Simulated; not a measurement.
# Co6Ta2, LDA: a self-consistent calculation at fixed positions

Program: an electronic-structure code (development build), plane waves with its own PAW datasets. The cell is strained, with displaced atoms. It was generated, and needn't be a real material.

## Input

Lengths are in Å, energies in eV and positions fractional. Keys for the starting density, mixing and convergence are left out.

```yaml
crystal:
  lattice:
    - [3.869656, 0.071561, -3.73318]
    - [-0.012404, 3.61097, -0.083964]
    - [3.862127, -0.096368, 3.72565]
  atoms:
    - { symbol: Co, position: [0.274428, 0.528124, 0.755712] }
    - { symbol: Co, position: [0.762554, 0.485194, 0.24277] }
    - { symbol: Co, position: [0.991974, 0.017761, 0.509163] }
    - { symbol: Co, position: [0.499187, 0.013831, 0.000129] }
    - { symbol: Co, position: [0.268424, 0.489682, 0.248289] }
    - { symbol: Co, position: [0.743459, 0.515759, 0.735982] }
    - { symbol: Ta, position: [0.988238, 0.006824, 0.006233] }
    - { symbol: Ta, position: [0.518084, 0.970988, 0.489682] }
kpoints:
  mp_grid: { grid: [4, 5, 4], shift: [0.0, 0.0, 0.5] }
magnetization:
  spin_polarized: false
scf:
  occupations: { method: fermi_dirac, width: 0.0959 }
  lower_state_search: "off"
hamiltonian:
  pseudopotentials: { kind: paw }
  xc: lda
basis:
  ecutwfc: 420
```

## Result

- Free energy: -49742.5193 eV per cell, -6217.8149 eV per atom (its zero depends on the PAW datasets)
- Energy extrapolated to zero smearing: -49742.3557 eV per cell
- Valence electrons: 128
- k-points at the start of the run: 40
- Spin: not polarised

Electrons near each atom are the smooth valence density's integral over a sphere (radii in Å: Co 1.39, Ta 1.40). The spheres may overlap, only waves up to 11 Å⁻¹ are summed, and the values aren't ionic charges.

| Atom | Electrons |
|---|---|
| Co 1 | 16.91 |
| Co 2 | 17.14 |
| Co 3 | 16.88 |
| Co 4 | 16.96 |
| Co 5 | 16.90 |
| Co 6 | 17.01 |
| Ta 7 | 11.34 |
| Ta 8 | 11.43 |

Long-wave Fourier components of the smooth valence density, as its integral over the cell times exp(-iG·r), in electrons:

| h k l | d, Å | Re | Im |
|---|---|---|---|
| 1 0 0 | 5.372 | -3.53 | 2.85 |
| 0 0 1 | 5.360 | 0.09 | -0.25 |
| 1 0 1 | 3.866 | -11.4 | -3.55 |
| 1 0 -1 | 3.726 | -11.5 | -1.16 |
| 0 1 0 | 3.608 | -11.5 | 0.01 |
| 0 1 -1 | 3.047 | 5.50 | -1.54 |
| 1 1 0 | 3.035 | 4.24 | -0.66 |
| 1 -1 0 | 2.957 | 1.67 | 3.62 |
| 0 1 1 | 2.942 | -5.18 | -0.95 |
| 2 0 0 | 2.686 | -11.6 | 8.09 |
| 0 0 2 | 2.680 | -12.3 | -3.69 |
| 1 1 -1 | 2.654 | -12.7 | 0.05 |
| 1 -1 1 | 2.647 | -12.8 | -0.85 |
| 1 1 1 | 2.629 | -11.5 | 6.42 |

This state isn't known to be the ground state.
